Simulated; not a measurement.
# Au2O2Si2, r2SCAN: a self-consistent calculation at fixed positions

Program: an electronic-structure code (development build), plane waves with its own PAW datasets. The cell is a known structure type with other elements put in, then strained and with its atoms displaced. It was generated, and needn't be a real material.

## Input

Lengths are in Å, energies in eV and positions fractional. Keys for the starting density, mixing and convergence are left out.

```yaml
crystal:
  lattice:
    - [3.601216, -0.10054, -0.061186]
    - [-0.10054, 3.49067, -0.12631]
    - [-0.137843, -0.284557, 8.071337]
  atoms:
    - { symbol: Au, position: [0.023898, 0.508088, 0.260731] }
    - { symbol: Au, position: [0.486218, 0.055952, 0.716857] }
    - { symbol: O, position: [0.039536, 0.528372, 0.64373] }
    - { symbol: O, position: [0.552967, 0.956504, 0.379414] }
    - { symbol: Si, position: [0.028365, 0.992503, 0.013438] }
    - { symbol: Si, position: [0.407397, 0.579496, 0.017278] }
kpoints:
  mp_grid: { grid: [5, 5, 3], shift: [0.0, 0.0, 0.0] }
magnetization:
  spin_polarized: false
scf:
  occupations: { method: fermi_dirac, width: 0.0126 }
  lower_state_search: "off"
hamiltonian:
  pseudopotentials: { kind: paw }
  xc: r2scan
basis:
  ecutwfc: 500
```

## Result

- Free energy: -28731.4425 eV per cell, -4788.5737 eV per atom (its zero depends on the PAW datasets)
- Energy extrapolated to zero smearing: -28731.4401 eV per cell
- Valence electrons: 58
- k-points at the start of the run: 38
- Spin: not polarised

Electrons near each atom are the smooth valence density's integral over a sphere (radii in Å: Au 1.40, O 0.95, Si 1.40). The spheres may overlap, only waves up to 11 Å⁻¹ are summed, and the values aren't ionic charges.

| Atom | Electrons |
|---|---|
| Au 1 | 17.67 |
| Au 2 | 17.46 |
| O 3 | 5.32 |
| O 4 | 5.31 |
| Si 5 | 3.60 |
| Si 6 | 3.63 |

Long-wave Fourier components of the smooth valence density, as its integral over the cell times exp(-iG·r), in electrons:

| h k l | d, Å | Re | Im |
|---|---|---|---|
| 0 0 1 | 8.052 | -6.10 | -0.41 |
| 0 0 2 | 4.026 | -24.3 | -4.46 |
| 1 0 0 | 3.595 | 0.24 | -3.99 |
| 0 1 0 | 3.480 | -0.67 | -0.88 |
| 1 0 -1 | 3.329 | 1.42 | 17.1 |
| 0 1 -1 | 3.282 | -6.99 | -17.2 |
| 1 0 1 | 3.238 | 3.37 | -18.9 |
| 0 1 1 | 3.113 | 3.13 | 16.7 |
| 0 1 -2 | 2.733 | 4.49 | 0.66 |
| 1 0 -2 | 2.732 | 0.88 | 4.35 |
| 0 0 3 | 2.684 | 15.6 | -0.09 |
| 1 0 2 | 2.633 | -4.21 | -0.17 |
| 1 -1 0 | 2.577 | -25.5 | -0.49 |
| 0 1 2 | 2.543 | 0.76 | 5.48 |

This state isn't known to be the ground state.
